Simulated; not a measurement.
# LiBC4N4, PBE: a self-consistent calculation at fixed positions

Program: an electronic-structure code (development build), plane waves with its own PAW datasets. The cell matches entry 4308584 of the Crystallography Open Database, at 0.993 times its volume per atom.

## Input

Lengths are in Å, energies in eV and positions fractional. Keys for the starting density, mixing and convergence are left out.

```yaml
crystal:
  lattice:
    - [5.469448, 0.0, 0.0]
    - [0.0, 5.469448, 0.0]
    - [0.0, 0.0, 5.469448]
  atoms:
    - { symbol: Li, position: [0.5, 0.5, 0.5] }
    - { symbol: B, position: [0.0, 0.0, 0.0] }
    - { symbol: C, position: [0.83314, 0.16686, 0.16686] }
    - { symbol: C, position: [0.16686, 0.16686, 0.83314] }
    - { symbol: C, position: [0.16686, 0.83314, 0.16686] }
    - { symbol: C, position: [0.83314, 0.83314, 0.83314] }
    - { symbol: "N", position: [0.7129, 0.2871, 0.2871] }
    - { symbol: "N", position: [0.2871, 0.2871, 0.7129] }
    - { symbol: "N", position: [0.2871, 0.7129, 0.2871] }
    - { symbol: "N", position: [0.7129, 0.7129, 0.7129] }
kpoints:
  mp_grid: { grid: [4, 4, 4], shift: [0.0, 0.0, 0.0] }
magnetization:
  spin_polarized: false
scf:
  occupations: { method: fermi_dirac }
  lower_state_search: "off"
hamiltonian:
  pseudopotentials: { kind: paw }
  xc: pbe
basis:
  ecutwfc: 420
```

## Result

- Free energy: -2900.4472 eV per cell, -290.0447 eV per atom (its zero depends on the PAW datasets)
- Energy extrapolated to zero smearing: -2900.4472 eV per cell
- Valence electrons: 42
- k-points at the start of the run: 10
- Spin: not polarised

Electrons near each atom are the smooth valence density's integral over a sphere (radii in Å: Li 1.40, B 1.15, C 1.06, N 1.02). The spheres may overlap, only waves up to 11 Å⁻¹ are summed, and the values aren't ionic charges.

| Atom | Electrons |
|---|---|
| Li 1 | 3.36 |
| B 2 | 3.99 |
| C 3 | 4.83 |
| C 4 | 4.83 |
| C 5 | 4.83 |
| C 6 | 4.83 |
| N 7 | 5.34 |
| N 8 | 5.34 |
| N 9 | 5.34 |
| N 10 | 5.34 |

Long-wave Fourier components of the smooth valence density, as its integral over the cell times exp(-iG·r), in electrons:

| h k l | d, Å | Re | Im |
|---|---|---|---|
| 0 0 1 | 5.469 | 2.24 | 0.00 |
| 0 1 0 | 5.469 | 2.24 | 0.00 |
| 1 0 0 | 5.469 | 2.24 | 0.00 |
| 0 1 1 | 3.868 | 7.57 | 0.00 |
| 0 1 -1 | 3.868 | 7.57 | 0.00 |
| 1 0 1 | 3.868 | 7.57 | 0.00 |
| 1 0 -1 | 3.868 | 7.57 | 0.00 |
| 1 1 0 | 3.868 | 7.57 | 0.00 |
| 1 -1 0 | 3.868 | 7.57 | 0.00 |
| 1 1 1 | 3.158 | 0.59 | -19.2 |
| 1 1 -1 | 3.158 | 0.59 | 19.2 |
| 1 -1 1 | 3.158 | 0.59 | 19.2 |
| 1 -1 -1 | 3.158 | 0.59 | -19.2 |
| 0 0 2 | 2.735 | -12.1 | 0.00 |

This state isn't known to be the ground state.
